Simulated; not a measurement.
# O2Sm2Se, PBE: a self-consistent calculation at fixed positions

Program: an electronic-structure code (development build), plane waves with its own PAW datasets. The cell is disordered. It was generated, and needn't be a real material.

## Input

Lengths are in Å, energies in eV and positions fractional. Keys for the starting density, mixing and convergence are left out.

```yaml
crystal:
  lattice:
    - [4.932813, 0.561633, -0.720009]
    - [0.497929, 4.394926, -1.04928]
    - [-0.743595, 0.448209, 4.317615]
  atoms:
    - { symbol: O, position: [0.514182, 0.378788, 0.398052] }
    - { symbol: O, position: [0.204504, 0.645454, 0.390824] }
    - { symbol: Sm, position: [0.494236, 0.694411, 0.953306] }
    - { symbol: Sm, position: [0.03048, 0.172432, 0.268633] }
    - { symbol: Se, position: [0.908771, 0.720223, 0.649764] }
kpoints:
  mp_grid: { grid: [4, 4, 4], shift: [0.0, 0.0, 0.0] }
magnetization:
  spin_polarized: false
scf:
  occupations: { method: fermi_dirac }
  lower_state_search: "off"
hamiltonian:
  pseudopotentials: { kind: paw }
  xc: pbe
basis:
  ecutwfc: 420
```

## Result

- Free energy: -23084.9715 eV per cell, -4616.9943 eV per atom (its zero depends on the PAW datasets)
- Energy extrapolated to zero smearing: -23084.2581 eV per cell
- Valence electrons: 60
- k-points at the start of the run: 36
- Spin: not polarised

Electrons near each atom are the smooth valence density's integral over a sphere (radii in Å: O 0.95, Sm 1.40, Se 1.40). The spheres may overlap, only waves up to 11 Å⁻¹ are summed, and the values aren't ionic charges.

| Atom | Electrons |
|---|---|
| O 1 | 5.51 |
| O 2 | 5.62 |
| Sm 3 | 13.79 |
| Sm 4 | 13.78 |
| Se 5 | 15.27 |

Long-wave Fourier components of the smooth valence density, as its integral over the cell times exp(-iG·r), in electrons:

| h k l | d, Å | Re | Im |
|---|---|---|---|
| 1 0 0 | 4.678 | 7.30 | 0.04 |
| 0 1 0 | 4.389 | -7.96 | 14.1 |
| 0 0 1 | 4.194 | -6.30 | -3.78 |
| 1 0 -1 | 3.652 | -4.21 | 1.78 |
| 1 1 0 | 3.618 | 5.16 | -3.41 |
| 1 1 -1 | 3.208 | 11.6 | -5.31 |
| 0 1 -1 | 3.159 | 21.6 | 5.57 |
| 0 1 1 | 2.920 | -15.4 | -0.62 |
| 1 -1 0 | 2.901 | 10.7 | 2.87 |
| 1 0 1 | 2.773 | -19.5 | -2.11 |
| 1 -1 -1 | 2.526 | -9.55 | 12.6 |
| 1 1 1 | 2.430 | -4.85 | -23.0 |
| 2 0 0 | 2.339 | 16.8 | 3.45 |
| 2 0 -1 | 2.328 | 13.6 | -0.70 |

This state isn't known to be the ground state.
